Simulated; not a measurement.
# Mn4O8H4, a composed functional: a self-consistent calculation at fixed positions

Program: an electronic-structure code (development build), plane waves with its own PAW datasets. The cell is a slab in vacuum. It was generated, and needn't be a real material.

## Input

Lengths are in Å, energies in eV and positions fractional. Keys for the starting density, mixing and convergence are left out.

```yaml
crystal:
  lattice:
    - [7.724874, 0.0, 0.0]
    - [1.930033, -7.367805, 0.0]
    - [0.0, 0.0, 10.403846]
  atoms:
    - { symbol: Mn, position: [0.667493, 0.66433, 0.056805] }
    - { symbol: Mn, position: [0.169338, 0.674039, 0.045653] }
    - { symbol: Mn, position: [0.182897, 0.176121, 0.035695] }
    - { symbol: Mn, position: [0.680347, 0.178757, 0.058591] }
    - { symbol: O, position: [0.55216, 0.813082, 0.209422] }
    - { symbol: O, position: [0.816828, 0.059906, 0.204446] }
    - { symbol: O, position: [0.903765, 0.654548, 0.142903] }
    - { symbol: O, position: [0.661583, 0.397472, 0.149492] }
    - { symbol: O, position: [0.06972, 0.31189, 0.200264] }
    - { symbol: O, position: [0.319219, 0.558882, 0.210603] }
    - { symbol: O, position: [0.417515, 0.152349, 0.140296] }
    - { symbol: O, position: [0.158677, 0.90606, 0.147878] }
    - { symbol: H, position: [0.00796, 0.447158, 0.183497] }
    - { symbol: H, position: [0.445962, 0.504547, 0.181124] }
    - { symbol: H, position: [0.460304, 0.032898, 0.175541] }
    - { symbol: H, position: [0.029784, 0.962369, 0.17416] }
kpoints:
  mp_grid: { grid: [3, 3, 1], shift: [0.0, 0.5, 0.0] }
magnetization:
  spin_polarized: false
scf:
  occupations: { method: fermi_dirac }
  lower_state_search: "off"
hamiltonian:
  pseudopotentials: { kind: paw }
  xc: { exchange: { rpw86: 0.48, pbe: 0.52 }, correlation: pbe }
basis:
  ecutwfc: 420
```

## Result

- Free energy: -20242.1942 eV per cell, -1265.1371 eV per atom (its zero depends on the PAW datasets)
- Energy extrapolated to zero smearing: -20241.5849 eV per cell
- Valence electrons: 112
- k-points at the start of the run: 5
- Spin: not polarised

Electrons near each atom are the smooth valence density's integral over a sphere (radii in Å: Mn 1.40, O 0.95, H 0.66). The spheres may overlap, only waves up to 11 Å⁻¹ are summed, and the values aren't ionic charges.

| Atom | Electrons |
|---|---|
| Mn 1 | 14.06 |
| Mn 2 | 13.94 |
| Mn 3 | 13.93 |
| Mn 4 | 14.35 |
| O 5 | 5.31 |
| O 6 | 5.34 |
| O 7 | 5.38 |
| O 8 | 5.42 |
| O 9 | 5.57 |
| O 10 | 5.58 |
| O 11 | 5.70 |
| O 12 | 5.64 |
| H 13 | 0.91 |
| H 14 | 0.97 |
| H 15 | 1.08 |
| H 16 | 0.94 |

Long-wave Fourier components of the smooth valence density, as its integral over the cell times exp(-iG·r), in electrons:

| h k l | d, Å | Re | Im |
|---|---|---|---|
| 0 0 1 | 10.404 | 76.5 | -62.6 |
| 1 0 0 | 7.473 | -0.74 | -0.99 |
| 0 1 0 | 7.368 | -1.02 | -1.15 |
| 1 1 0 | 6.072 | 1.10 | -0.54 |
| 1 0 1 | 6.069 | 1.86 | 0.64 |
| 1 0 -1 | 6.069 | -1.32 | -2.81 |
| 0 1 1 | 6.013 | -0.60 | -0.71 |
| 0 1 -1 | 6.013 | -0.75 | -2.00 |
| 1 1 1 | 5.244 | 0.52 | -2.01 |
| 1 1 -1 | 5.244 | -0.18 | 0.87 |
| 0 0 2 | 5.202 | 15.3 | -65.0 |
| 1 -1 0 | 4.686 | -0.54 | -1.00 |
| 1 -1 1 | 4.273 | 2.99 | -6.96 |
| 1 -1 -1 | 4.273 | -3.46 | -9.32 |

This state isn't known to be the ground state.
